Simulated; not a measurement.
# Se6C4K2SiF6, PBE: a self-consistent calculation at fixed positions

Program: an electronic-structure code (development build), plane waves with its own PAW datasets. The cell is a stack of two films. It was generated, and needn't be a real material.

## Input

Lengths are in Å, energies in eV and positions fractional. Keys for the starting density, mixing and convergence are left out.

```yaml
crystal:
  lattice:
    - [6.464003, -0.101567, -0.054145]
    - [2.83706, 5.378474, -0.030757]
    - [-0.088191, -0.012257, 10.543598]
  atoms:
    - { symbol: Se, position: [0.443521, 0.034245, 0.450056] }
    - { symbol: Se, position: [0.117124, 0.082989, 0.1423] }
    - { symbol: Se, position: [0.543413, 0.487823, 0.237486] }
    - { symbol: Se, position: [0.924009, 0.136985, 0.550794] }
    - { symbol: Se, position: [0.646792, 0.955965, 0.044976] }
    - { symbol: Se, position: [0.945574, 0.62567, 0.344534] }
    - { symbol: C, position: [0.400848, 0.920064, 0.220001] }
    - { symbol: C, position: [0.762875, 0.908156, 0.540332] }
    - { symbol: C, position: [0.313752, 0.44627, 0.4157] }
    - { symbol: C, position: [0.949236, 0.760941, 0.121442] }
    - { symbol: K, position: [0.965563, 0.429122, 0.929021] }
    - { symbol: K, position: [0.272225, 0.788349, 0.717709] }
    - { symbol: Si, position: [0.607341, 0.133247, 0.803753] }
    - { symbol: F, position: [0.484134, 0.406297, 0.872642] }
    - { symbol: F, position: [0.851724, 0.000271, 0.897577] }
    - { symbol: F, position: [0.736235, 0.877164, 0.728477] }
    - { symbol: F, position: [0.32812, 0.307308, 0.716464] }
    - { symbol: F, position: [0.7332, 0.283352, 0.717804] }
    - { symbol: F, position: [0.443052, 0.006226, 0.913019] }
kpoints:
  mp_grid: { grid: [3, 4, 2], shift: [0.0, 0.5, 0.0] }
magnetization:
  spin_polarized: false
scf:
  occupations: { method: fermi_dirac }
  lower_state_search: "off"
hamiltonian:
  pseudopotentials: { kind: paw }
  xc: pbe
basis:
  ecutwfc: 420
```

## Result

- Free energy: -42365.9981 eV per cell, -2229.7894 eV per atom (its zero depends on the PAW datasets)
- Energy extrapolated to zero smearing: -42365.8692 eV per cell
- Valence electrons: 176
- k-points at the start of the run: 12
- Spin: not polarised

Electrons near each atom are the smooth valence density's integral over a sphere (radii in Å: Se 1.40, C 1.06, K 1.40, Si 1.40, F 0.96). The spheres may overlap, only waves up to 11 Å⁻¹ are summed, and the values aren't ionic charges.

| Atom | Electrons |
|---|---|
| Se 1 | 14.85 |
| Se 2 | 15.16 |
| Se 3 | 14.63 |
| Se 4 | 14.93 |
| Se 5 | 15.51 |
| Se 6 | 14.64 |
| C 7 | 3.45 |
| C 8 | 3.36 |
| C 9 | 3.16 |
| C 10 | 3.33 |
| K 11 | 7.85 |
| K 12 | 7.84 |
| Si 13 | 7.15 |
| F 14 | 6.82 |
| F 15 | 6.81 |
| F 16 | 6.83 |
| F 17 | 6.72 |
| F 18 | 6.79 |
| F 19 | 6.80 |

Long-wave Fourier components of the smooth valence density, as its integral over the cell times exp(-iG·r), in electrons:

| h k l | d, Å | Re | Im |
|---|---|---|---|
| 0 0 1 | 10.543 | 3.61 | -3.82 |
| 1 0 0 | 5.764 | -8.50 | 16.6 |
| 0 1 0 | 5.422 | 32.4 | -11.9 |
| 1 1 0 | 5.334 | -9.10 | 8.95 |
| 0 0 2 | 5.271 | -3.60 | 1.77 |
| 1 0 -1 | 5.087 | 0.66 | 8.29 |
| 1 0 1 | 5.029 | -13.6 | 1.19 |
| 0 1 -1 | 4.827 | -8.99 | -8.21 |
| 0 1 1 | 4.817 | 19.6 | 13.9 |
| 1 1 -1 | 4.789 | 11.9 | -9.41 |
| 1 1 1 | 4.730 | -18.3 | 10.2 |
| 1 0 -2 | 3.917 | 9.38 | 19.3 |
| 1 0 2 | 3.864 | 7.28 | -1.78 |
| 0 1 -2 | 3.785 | 41.9 | 15.4 |

This state isn't known to be the ground state.
